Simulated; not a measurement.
# Ni4As4, HSE06: a self-consistent calculation at fixed positions

Program: an electronic-structure code (development build), plane waves with its own PAW datasets. The cell is strained, with displaced atoms. It was generated, and needn't be a real material.

## Input

Lengths are in Å, energies in eV and positions fractional. Keys for the starting density, mixing and convergence are left out.

```yaml
crystal:
  lattice:
    - [5.256318, 3.010568, -0.051026]
    - [-1.822623, 3.132708, -0.014195]
    - [-0.025609, -0.037579, 5.000736]
  atoms:
    - { symbol: Ni, position: [0.993502, 0.987072, 0.998284] }
    - { symbol: Ni, position: [0.476454, 0.495541, 0.995389] }
    - { symbol: Ni, position: [0.012388, 0.990531, 0.502985] }
    - { symbol: Ni, position: [0.498692, 0.494005, 0.490133] }
    - { symbol: As, position: [0.166354, 0.507456, 0.249373] }
    - { symbol: As, position: [0.663174, 0.991742, 0.247466] }
    - { symbol: As, position: [0.338988, 0.978119, 0.756199] }
    - { symbol: As, position: [0.8327, 0.497559, 0.752238] }
kpoints:
  mp_grid: { grid: [2, 3, 2], shift: [0, 0, 0] }
magnetization:
  spin_polarized: false
scf:
  occupations: { method: fermi_dirac }
hamiltonian:
  pseudopotentials: { kind: paw }
  xc: hse06
basis:
  ecutwfc: 420
```

## Result

The hybrid ran on the mesh above. Its free energy and density were then corrected to a 3×5×4 mesh, by adding the change that a PBE run showed between the two meshes.

- Free energy: -42782.2076 eV per cell, -5347.7760 eV per atom (its zero depends on the PAW datasets)
- Valence electrons: 132
- k-points at the start of the run: 8
- Spin: not polarised

Electrons near each atom are the smooth valence density's integral over a sphere (radii in Å: Ni 1.38, As 1.40). The spheres may overlap, only waves up to 11 Å⁻¹ are summed, and the values aren't ionic charges.

| Atom | Electrons |
|---|---|
| Ni 1 | 18.22 |
| Ni 2 | 18.29 |
| Ni 3 | 18.17 |
| Ni 4 | 18.22 |
| As 5 | 14.36 |
| As 6 | 14.25 |
| As 7 | 14.36 |
| As 8 | 14.26 |

Long-wave Fourier components of the smooth valence density, as the integral over the cell of the density times exp(-iG·r), in electrons:

| h k l | d, Å | Re | Im |
|---|---|---|---|
| 1 0 0 | 6.057 | -0.56 | -3.09 |
| 0 0 1 | 5.000 | 0.96 | -0.06 |
| 1 0 -1 | 3.888 | 0.23 | -1.20 |
| 1 0 1 | 3.825 | -0.34 | 0.33 |
| 0 1 0 | 3.624 | -0.17 | 3.58 |
| 1 -1 0 | 3.119 | 33.2 | -0.24 |
| 1 1 0 | 3.100 | 35.6 | 3.76 |
| 2 0 0 | 3.028 | 35.0 | 3.30 |
| 0 1 -1 | 2.946 | 0.59 | -0.28 |
| 0 1 1 | 2.923 | 0.04 | 1.25 |
| 1 1 -1 | 2.653 | -32.6 | 2.04 |
| 1 -1 -1 | 2.649 | -31.0 | 4.23 |
| 1 -1 1 | 2.644 | 30.2 | 1.66 |
| 1 1 1 | 2.617 | 31.2 | 4.31 |

This state isn't known to be the ground state. Spin polarisation was switched off, and a magnetic state may lie much lower.
